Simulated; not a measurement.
# BaMoDy2O5, PBE: a self-consistent calculation at fixed positions

Program: an electronic-structure code (development build), plane waves with its own PAW datasets. The cell is a crystal's, with a point defect. It was generated, and needn't be a real material.

## Input

Lengths are in Å, energies in eV and positions fractional. Keys for the starting density, mixing and convergence are left out.

```yaml
crystal:
  lattice:
    - [0.054364, 5.889946, 0.030138]
    - [3.835893, 0.035506, -0.005879]
    - [1.953973, 2.933115, -5.842343]
  atoms:
    - { symbol: Ba, position: [0.028346, 0.027165, 0.986881] }
    - { symbol: Mo, position: [0.493862, 0.488949, 0.984117] }
    - { symbol: Dy, position: [0.70073, 0.217585, 0.600745] }
    - { symbol: Dy, position: [0.28557, 0.812181, 0.406272] }
    - { symbol: O, position: [0.133864, 0.340196, 0.284095] }
    - { symbol: O, position: [0.589346, 0.347878, 0.294671] }
    - { symbol: O, position: [0.87685, 0.624973, 0.709285] }
    - { symbol: O, position: [0.401087, 0.649175, 0.70101] }
    - { symbol: O, position: [0.497451, 0.006997, 0.00465] }
kpoints:
  mp_grid: { grid: [4, 5, 3], shift: [0.0, 0.5, 0.0] }
magnetization:
  spin_polarized: false
scf:
  occupations: { method: fermi_dirac }
  lower_state_search: "off"
hamiltonian:
  pseudopotentials: { kind: paw }
  xc: pbe
basis:
  ecutwfc: 420
```

## Result

- Free energy: -34956.7189 eV per cell, -3884.0799 eV per atom (its zero depends on the PAW datasets)
- Energy extrapolated to zero smearing: -34955.9744 eV per cell
- Valence electrons: 94
- k-points at the start of the run: 31
- Spin: not polarised

Electrons near each atom are the smooth valence density's integral over a sphere (radii in Å: Ba 1.40, Mo 1.40, Dy 1.40, O 0.95). The spheres may overlap, only waves up to 11 Å⁻¹ are summed, and the values aren't ionic charges.

| Atom | Electrons |
|---|---|
| Ba 1 | 7.39 |
| Mo 2 | 13.29 |
| Dy 3 | 18.05 |
| Dy 4 | 18.04 |
| O 5 | 5.66 |
| O 6 | 5.60 |
| O 7 | 5.65 |
| O 8 | 5.66 |
| O 9 | 5.89 |

Long-wave Fourier components of the smooth valence density, as its integral over the cell times exp(-iG·r), in electrons:

| h k l | d, Å | Re | Im |
|---|---|---|---|
| 0 0 1 | 5.854 | -9.81 | 2.09 |
| 1 0 0 | 5.283 | -20.5 | -2.61 |
| 1 0 1 | 5.239 | -22.2 | -1.85 |
| 0 1 1 | 3.648 | -2.87 | -4.27 |
| 0 1 0 | 3.641 | -3.39 | -3.21 |
| 1 0 -1 | 3.269 | 13.9 | 0.28 |
| 1 1 1 | 3.241 | -17.6 | 3.02 |
| 1 0 2 | 3.238 | 14.0 | -1.74 |
| 1 -1 0 | 3.187 | -17.5 | -4.35 |
| 2 0 1 | 2.945 | 22.4 | 1.81 |
| 0 0 2 | 2.927 | 8.12 | 0.90 |
| 1 1 0 | 2.839 | 26.0 | -1.50 |
| 1 1 2 | 2.832 | 24.4 | 0.60 |
| 1 -1 -1 | 2.809 | 25.6 | 3.09 |

This state isn't known to be the ground state.
